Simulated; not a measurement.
# O2LiCr, r2SCAN: a self-consistent calculation at fixed positions

Program: an electronic-structure code (development build), plane waves with its own PAW datasets. The cell is strained, with displaced atoms. It was generated, and needn't be a real material.

## Input

Lengths are in Å, energies in eV and positions fractional. Keys for the starting density, mixing and convergence are left out.

```yaml
crystal:
  lattice:
    - [2.911644, -0.003408, 0.007247]
    - [-1.458773, 2.535692, -0.018596]
    - [0.013985, -1.71799, 4.893035]
  atoms:
    - { symbol: O, position: [0.196581, 0.503252, 0.77542] }
    - { symbol: O, position: [0.83913, 0.640973, 0.291375] }
    - { symbol: Li, position: [0.079546, 0.985127, 0.979607] }
    - { symbol: Cr, position: [0.502323, 0.953757, 0.523179] }
kpoints:
  mp_grid: { grid: [7, 7, 4], shift: [0.5, 0.5, 0.5] }
magnetization:
  spin_polarized: false
scf:
  occupations: { method: methfessel_paxton, width: 0.0246 }
  lower_state_search: "off"
hamiltonian:
  pseudopotentials: { kind: paw }
  xc: r2scan
basis:
  ecutwfc: 500
```

## Result

- Free energy: -4726.4108 eV per cell, -1181.6027 eV per atom (its zero depends on the PAW datasets)
- Energy extrapolated to zero smearing: -4726.4108 eV per cell
- Valence electrons: 29
- k-points at the start of the run: 98
- Spin: not polarised

Electrons near each atom are the smooth valence density's integral over a sphere (radii in Å: O 0.95, Li 1.40, Cr 1.40). The spheres may overlap, only waves up to 11 Å⁻¹ are summed, and the values aren't ionic charges.

| Atom | Electrons |
|---|---|
| O 1 | 5.77 |
| O 2 | 5.75 |
| Li 3 | 4.10 |
| Cr 4 | 14.10 |

Long-wave Fourier components of the smooth valence density, as the integral over the cell of the density times exp(-iG·r), in electrons:

| h k l | d, Å | Re | Im |
|---|---|---|---|
| 0 0 1 | 4.883 | -9.68 | 2.12 |
| 0 1 -1 | 2.502 | -8.53 | -2.78 |
| 1 -1 0 | 2.486 | -6.48 | 1.46 |
| 1 0 0 | 2.485 | -3.28 | -1.10 |
| 0 0 2 | 2.441 | 2.31 | 1.27 |
| 1 -1 1 | 2.396 | 1.12 | -5.23 |
| 0 1 0 | 2.386 | 3.04 | 5.45 |
| 1 0 -1 | 2.386 | 2.28 | -0.64 |
| 0 1 -2 | 2.095 | 13.4 | 3.36 |
| 1 0 1 | 2.076 | 13.6 | -3.44 |
| 1 -1 -1 | 2.070 | 13.3 | 1.24 |
| 1 -1 2 | 1.923 | -3.17 | 3.02 |
| 1 0 -2 | 1.913 | -6.87 | -3.34 |
| 0 1 1 | 1.905 | -2.71 | -2.22 |

This state isn't known to be the ground state. Spin polarisation was switched off, and a magnetic state may lie much lower.
